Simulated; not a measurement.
# I2Mo2Ca4, r2SCAN: a self-consistent calculation at fixed positions

Program: an electronic-structure code (development build), plane waves with its own PAW datasets. The cell is a known structure type with other elements put in, then strained and with its atoms displaced. It was generated, and needn't be a real material.

## Input

Lengths are in Å, energies in eV and positions fractional. Keys for the starting density, mixing and convergence are left out.

```yaml
crystal:
  lattice:
    - [2.029768, 3.420192, -0.004823]
    - [-1.990952, 3.397781, 0.11345]
    - [-0.676667, 0.35881, 23.178581]
  atoms:
    - { symbol: I, position: [0.357291, 0.330121, 0.749297] }
    - { symbol: I, position: [0.659876, 0.661084, 0.25472] }
    - { symbol: Mo, position: [0.996618, 0.986569, 0.005453] }
    - { symbol: Mo, position: [0.016427, 0.005349, 0.501807] }
    - { symbol: Ca, position: [0.308966, 0.367183, 0.083342] }
    - { symbol: Ca, position: [0.639284, 0.672499, 0.582933] }
    - { symbol: Ca, position: [0.314314, 0.329823, 0.417386] }
    - { symbol: Ca, position: [0.63767, 0.723511, 0.918652] }
kpoints:
  mp_grid: { grid: [5, 5, 1], shift: [0.5, 0.0, 0.0] }
magnetization:
  spin_polarized: false
scf:
  occupations: { method: fermi_dirac }
  lower_state_search: "off"
hamiltonian:
  pseudopotentials: { kind: paw }
  xc: r2scan
basis:
  ecutwfc: 500
```

## Result

- Free energy: -32271.7876 eV per cell, -4033.9735 eV per atom (its zero depends on the PAW datasets)
- Energy extrapolated to zero smearing: -32271.5884 eV per cell
- Valence electrons: 102
- k-points at the start of the run: 13
- Spin: not polarised

Electrons near each atom are the smooth valence density's integral over a sphere (radii in Å: I 1.40, Mo 1.40, Ca 1.40). The spheres may overlap, only waves up to 11 Å⁻¹ are summed, and the values aren't ionic charges.

| Atom | Electrons |
|---|---|
| I 1 | 15.00 |
| I 2 | 15.00 |
| Mo 3 | 12.40 |
| Mo 4 | 12.39 |
| Ca 5 | 8.51 |
| Ca 6 | 8.47 |
| Ca 7 | 8.44 |
| Ca 8 | 8.42 |

Long-wave Fourier components of the smooth valence density, as its integral over the cell times exp(-iG·r), in electrons:

| h k l | d, Å | Re | Im |
|---|---|---|---|
| 0 0 1 | 23.140 | -0.56 | -0.40 |
| 0 0 2 | 11.570 | 13.3 | -0.55 |
| 0 0 3 | 7.713 | 1.70 | -0.96 |
| 0 0 4 | 5.785 | 37.8 | -3.44 |
| 0 0 5 | 4.628 | -2.32 | -0.74 |
| 0 0 6 | 3.857 | -32.2 | -0.14 |
| 1 0 0 | 3.479 | -8.24 | -2.03 |
| 1 0 -1 | 3.458 | -7.65 | 3.55 |
| 0 1 0 | 3.441 | -4.94 | 1.68 |
| 0 1 1 | 3.437 | 9.58 | 4.03 |
| 1 0 1 | 3.423 | 8.36 | -2.00 |
| 1 1 0 | 3.408 | -4.66 | -0.09 |
| 1 1 1 | 3.387 | -10.4 | 4.23 |
| 0 1 -1 | 3.371 | -7.94 | 0.17 |

This state isn't known to be the ground state.
